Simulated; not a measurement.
# ScNi, PBEsol: a self-consistent calculation at fixed positions

Program: an electronic-structure code (development build), plane waves with its own PAW datasets. The cell is a known structure type with other elements put in, at an estimated volume. It was generated, and needn't be a real material.

## Input

Lengths are in Å, energies in eV and positions fractional. Keys for the starting density, mixing and convergence are left out.

```yaml
crystal:
  lattice:
    - [3.145835, 0.0, 0.0]
    - [0.0, 3.145835, 0.0]
    - [0.0, 0.0, 3.145835]
  atoms:
    - { symbol: Sc, position: [0.5, 0.5, 0.5] }
    - { symbol: Ni, position: [0.0, 0.0, 0.0] }
kpoints:
  mp_grid: { grid: [6, 6, 6], shift: [0.0, 0.0, 0.0] }
magnetization:
  spin_polarized: false
scf:
  occupations: { method: cold, width: 0.056 }
  lower_state_search: "off"
hamiltonian:
  pseudopotentials: { kind: paw }
  xc: pbesol
basis:
  ecutwfc: 420
```

## Result

- Free energy: -7917.3841 eV per cell, -3958.6920 eV per atom (its zero depends on the PAW datasets)
- Energy extrapolated to zero smearing: -7917.3841 eV per cell
- Valence electrons: 29
- k-points at the start of the run: 20
- Spin: not polarised

Electrons near each atom are the smooth valence density's integral over a sphere (radii in Å: Sc 1.40, Ni 1.38). The spheres may overlap, only waves up to 11 Å⁻¹ are summed, and the values aren't ionic charges.

| Atom | Electrons |
|---|---|
| Sc 1 | 9.69 |
| Ni 2 | 17.73 |

Long-wave Fourier components of the smooth valence density, as its integral over the cell times exp(-iG·r), in electrons:

| h k l | d, Å | Re | Im |
|---|---|---|---|
| 0 0 1 | 3.146 | 7.38 | 0.00 |
| 0 1 0 | 3.146 | 7.38 | 0.00 |
| 1 0 0 | 3.146 | 7.38 | 0.00 |
| 0 1 1 | 2.224 | 16.0 | 0.00 |
| 0 1 -1 | 2.224 | 16.0 | 0.00 |
| 1 0 1 | 2.224 | 16.0 | 0.00 |
| 1 0 -1 | 2.224 | 16.0 | 0.00 |
| 1 1 0 | 2.224 | 16.0 | 0.00 |
| 1 -1 0 | 2.224 | 16.0 | 0.00 |
| 1 1 1 | 1.816 | 5.98 | 0.00 |
| 1 1 -1 | 1.816 | 5.98 | 0.00 |
| 1 -1 1 | 1.816 | 5.98 | 0.00 |
| 1 -1 -1 | 1.816 | 5.98 | 0.00 |
| 0 0 2 | 1.573 | 10.9 | 0.00 |

This state isn't known to be the ground state.
